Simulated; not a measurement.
# BN3O6Rb, a composed functional: a self-consistent calculation at fixed positions

Program: an electronic-structure code (development build), plane waves with its own PAW datasets. The cell is a known structure type with other elements put in, then strained and with its atoms displaced. It was generated, and needn't be a real material.

## Input

Lengths are in Å, energies in eV and positions fractional. Keys for the starting density, mixing and convergence are left out.

```yaml
crystal:
  lattice:
    - [3.67057, 2.127803, 2.971278]
    - [-3.653615, 2.111078, 2.962234]
    - [-0.006006, -4.225453, 2.957143]
  atoms:
    - { symbol: B, position: [0.04126, 0.018971, 0.020825] }
    - { symbol: "N", position: [0.040441, 0.090725, 0.443041] }
    - { symbol: "N", position: [0.439594, 0.036223, 0.078761] }
    - { symbol: "N", position: [0.058105, 0.455876, 0.034073] }
    - { symbol: O, position: [0.824592, 0.078212, 0.578725] }
    - { symbol: O, position: [0.58498, 0.839068, 0.06027] }
    - { symbol: O, position: [0.063191, 0.598013, 0.827364] }
    - { symbol: O, position: [0.225507, 0.058187, 0.578021] }
    - { symbol: O, position: [0.574047, 0.228503, 0.07528] }
    - { symbol: O, position: [0.086259, 0.588777, 0.219565] }
    - { symbol: Rb, position: [0.563901, 0.525063, 0.544278] }
kpoints:
  mp_grid: { grid: [4, 4, 4], shift: [0.5, 0.0, 0.5] }
magnetization:
  spin_polarized: false
scf:
  occupations: { method: fermi_dirac }
  lower_state_search: "off"
hamiltonian:
  pseudopotentials: { kind: paw }
  xc: { exchange: r2scan, correlation: pbesol }
basis:
  ecutwfc: 500
```

## Result

- Free energy: -8003.2541 eV per cell, -727.5686 eV per atom (its zero depends on the PAW datasets)
- Energy extrapolated to zero smearing: -8003.2252 eV per cell
- Valence electrons: 63
- k-points at the start of the run: 32
- Spin: not polarised

Electrons near each atom are the smooth valence density's integral over a sphere (radii in Å: B 1.15, N 1.02, O 0.95, Rb 1.40). The spheres may overlap, only waves up to 11 Å⁻¹ are summed, and the values aren't ionic charges.

| Atom | Electrons |
|---|---|
| B 1 | 1.89 |
| N 2 | 5.98 |
| N 3 | 6.09 |
| N 4 | 6.11 |
| O 5 | 5.83 |
| O 6 | 5.93 |
| O 7 | 5.88 |
| O 8 | 6.08 |
| O 9 | 6.06 |
| O 10 | 6.11 |
| Rb 11 | 7.49 |

Long-wave Fourier components of the smooth valence density, as its integral over the cell times exp(-iG·r), in electrons:

| h k l | d, Å | Re | Im |
|---|---|---|---|
| 1 0 0 | 5.179 | 3.35 | -2.14 |
| 0 0 1 | 5.157 | 3.38 | -2.62 |
| 0 1 0 | 5.155 | 3.49 | -2.81 |
| 1 0 -1 | 3.670 | -3.69 | -3.63 |
| 1 -1 0 | 3.662 | -5.96 | 0.25 |
| 0 1 -1 | 3.656 | -3.74 | 4.24 |
| 1 1 0 | 3.646 | -3.27 | 2.68 |
| 1 0 1 | 3.639 | -4.79 | 2.36 |
| 0 1 1 | 3.637 | -4.35 | 3.89 |
| 1 1 -1 | 2.991 | -17.9 | 5.23 |
| 1 -1 -1 | 2.989 | -17.4 | -4.06 |
| 1 -1 1 | 2.983 | -16.1 | 4.28 |
| 1 1 1 | 2.963 | -13.8 | 13.3 |
| 2 0 0 | 2.590 | 12.0 | -14.9 |

This state isn't known to be the ground state.
